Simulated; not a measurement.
# Se8As2Ho2, a composed functional: a self-consistent calculation at fixed positions

Program: an electronic-structure code (development build), plane waves with its own PAW datasets. The cell is a known structure type with other elements put in, at an estimated volume. It was generated, and needn't be a real material.

## Input

Lengths are in Å, energies in eV and positions fractional. Keys for the starting density, mixing and convergence are left out.

```yaml
crystal:
  lattice:
    - [-4.394502, 4.394502, 3.918869]
    - [4.394502, -4.394502, 3.918869]
    - [4.394502, 4.394502, -3.918869]
  atoms:
    - { symbol: Se, position: [0.508, 0.327, 0.181] }
    - { symbol: Se, position: [0.077, 0.396, 0.319] }
    - { symbol: Se, position: [0.146, 0.327, 0.819] }
    - { symbol: Se, position: [0.077, 0.758, 0.681] }
    - { symbol: Se, position: [0.242, 0.923, 0.319] }
    - { symbol: Se, position: [0.673, 0.492, 0.819] }
    - { symbol: Se, position: [0.604, 0.923, 0.681] }
    - { symbol: Se, position: [0.673, 0.854, 0.181] }
    - { symbol: As, position: [0.5, 0.5, 0.0] }
    - { symbol: As, position: [0.25, 0.75, 0.5] }
    - { symbol: Ho, position: [0.0, 0.0, 0.0] }
    - { symbol: Ho, position: [0.75, 0.25, 0.5] }
kpoints:
  mp_grid: { grid: [3, 3, 3], shift: [0.5, 0.5, 0.5] }
magnetization:
  spin_polarized: false
scf:
  occupations: { method: fermi_dirac }
  lower_state_search: standard
hamiltonian:
  pseudopotentials: { kind: paw }
  xc: { exchange: r2scan, correlation: pbesol }
basis:
  ecutwfc: 500
```

## Result

- Free energy: -76295.9763 eV per cell, -6357.9980 eV per atom (its zero depends on the PAW datasets)
- Energy extrapolated to zero smearing: -76295.5938 eV per cell
- Valence electrons: 200
- k-points at the start of the run: 14 (the crystal's symmetry wasn't imposed)
- Spin: not polarised

Electrons near each atom are the smooth valence density's integral over a sphere (radii in Å: Se 1.40, As 1.40, Ho 1.40). The spheres may overlap, only waves up to 11 Å⁻¹ are summed, and the values aren't ionic charges.

| Atom | Electrons |
|---|---|
| Se 1 | 15.40 |
| Se 2 | 15.40 |
| Se 3 | 15.40 |
| Se 4 | 15.40 |
| Se 5 | 15.41 |
| Se 6 | 15.41 |
| Se 7 | 15.41 |
| Se 8 | 15.41 |
| As 9 | 15.40 |
| As 10 | 15.40 |
| Ho 11 | 18.79 |
| Ho 12 | 18.79 |

Long-wave Fourier components of the smooth valence density, as its integral over the cell times exp(-iG·r), in electrons:

| h k l | d, Å | Re | Im |
|---|---|---|---|
| 0 1 0 | 5.850 | 0.76 | -0.75 |
| 0 1 -1 | 5.850 | 0.75 | 0.76 |
| 1 0 0 | 5.850 | 0.75 | 0.76 |
| 1 0 -1 | 5.850 | 0.76 | -0.75 |
| 1 -1 1 | 4.394 | 75.2 | 0.00 |
| 1 -1 -1 | 4.394 | 75.2 | 0.00 |
| 2 -1 -1 | 3.514 | -16.0 | -16.0 |
| 0 1 1 | 3.514 | -16.0 | -16.0 |
| 0 1 -2 | 3.514 | -16.0 | 16.0 |
| 1 0 1 | 3.514 | -16.0 | 16.0 |
| 1 0 -2 | 3.514 | -16.0 | -16.0 |
| 1 -2 0 | 3.514 | -16.0 | 16.0 |
| 1 -2 1 | 3.514 | -16.0 | -16.0 |
| 2 -1 0 | 3.514 | -16.0 | 16.0 |

This state isn't known to be the ground state.
